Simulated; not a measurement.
# MnKNa2O2, PBEsol with spin-orbit coupling: a self-consistent calculation at fixed positions

Program: an electronic-structure code (development build), plane waves with its own PAW datasets. The cell is a known structure type with other elements put in, at an estimated volume. It was generated, and needn't be a real material.

## Input

Lengths are in Å, energies in eV and positions fractional. Keys for the starting density, mixing and convergence are left out.

```yaml
crystal:
  lattice:
    - [0.0, 4.32692022, 0.0]
    - [4.32692022, 0.0, 0.0]
    - [2.16345961, 2.16345961, -5.44539962]
  atoms:
    - { symbol: Mn, position: [0.0, 0.0, 0.0], spin: 4.5, spin_axis: [0.0, 1.0, 0.0] }
    - { symbol: K, position: [0.581, 0.581, 0.838] }
    - { symbol: Na, position: [0.266, 0.766, 0.468] }
    - { symbol: Na, position: [0.766, 0.266, 0.468] }
    - { symbol: O, position: [0.833, 0.833, 0.334] }
    - { symbol: O, position: [0.159, 0.159, 0.682] }
kpoints:
  mp_grid: { grid: [5, 5, 4], shift: [0.5, 0.5, 0.5] }
magnetization:
  noncollinear: true
  spin_orbit: true
scf:
  occupations: { method: cold, width: 0.1153 }
hamiltonian:
  pseudopotentials: { kind: paw_fr }
  xc: pbesol
basis:
  ecutwfc: 420
```

## Result

- Free energy: -9459.5780 eV per cell, -1576.5963 eV per atom (its zero depends on the PAW datasets)
- Energy extrapolated to zero smearing: -9459.5764 eV per cell
- Valence electrons: 54
- k-points at the start of the run: 100
- Spin: spinor wavefunctions
- Total spin moment of the cell: about (0.0, 4.0, 0.0) μB

Electrons near each atom are the smooth valence density's integral over a sphere (radii in Å: Mn 1.40, K 1.40, Na 1.40, O 0.95). The spheres may overlap, only waves up to 11 Å⁻¹ are summed, and the values aren't ionic charges. The spin moments are the program's own, under a smooth weight round each atom that overlaps its neighbours', so an atom can show some of a neighbour's spin and they needn't add up to the total.

| Atom | Electrons | Spin moment (x, y, z), μB |
|---|---|---|
| Mn 1 | 15.20 | 0.00, 3.40, 0.00 |
| K 2 | 7.91 | 0.00, 0.00, 0.00 |
| Na 3 | 8.46 | 0.00, 0.01, 0.00 |
| Na 4 | 8.46 | 0.00, 0.01, 0.00 |
| O 5 | 5.67 | 0.00, 0.33, 0.00 |
| O 6 | 5.68 | 0.00, 0.43, 0.00 |

Long-wave Fourier components of the smooth valence density, as its integral over the cell times exp(-iG·r), in electrons:

| h k l | d, Å | Re | Im |
|---|---|---|---|
| 0 0 1 | 5.445 | -3.85 | 3.20 |
| 0 1 0 | 4.021 | 12.0 | 3.22 |
| 1 0 0 | 4.021 | 12.0 | 3.22 |
| 0 1 1 | 4.021 | 12.0 | -3.22 |
| 1 0 1 | 4.021 | 12.0 | -3.22 |
| 1 1 1 | 3.060 | 11.3 | 0.00 |
| 1 -1 0 | 3.060 | 11.3 | 0.00 |
| 0 1 2 | 2.781 | 1.05 | -4.03 |
| 0 1 -1 | 2.781 | 1.05 | 4.03 |
| 1 0 2 | 2.781 | 1.05 | -4.03 |
| 1 0 -1 | 2.781 | 1.05 | 4.03 |
| 0 0 2 | 2.723 | 14.7 | 9.65 |
| 1 1 0 | 2.667 | 20.4 | -6.56 |
| 1 1 2 | 2.667 | 20.4 | 6.56 |

This state isn't known to be the ground state.
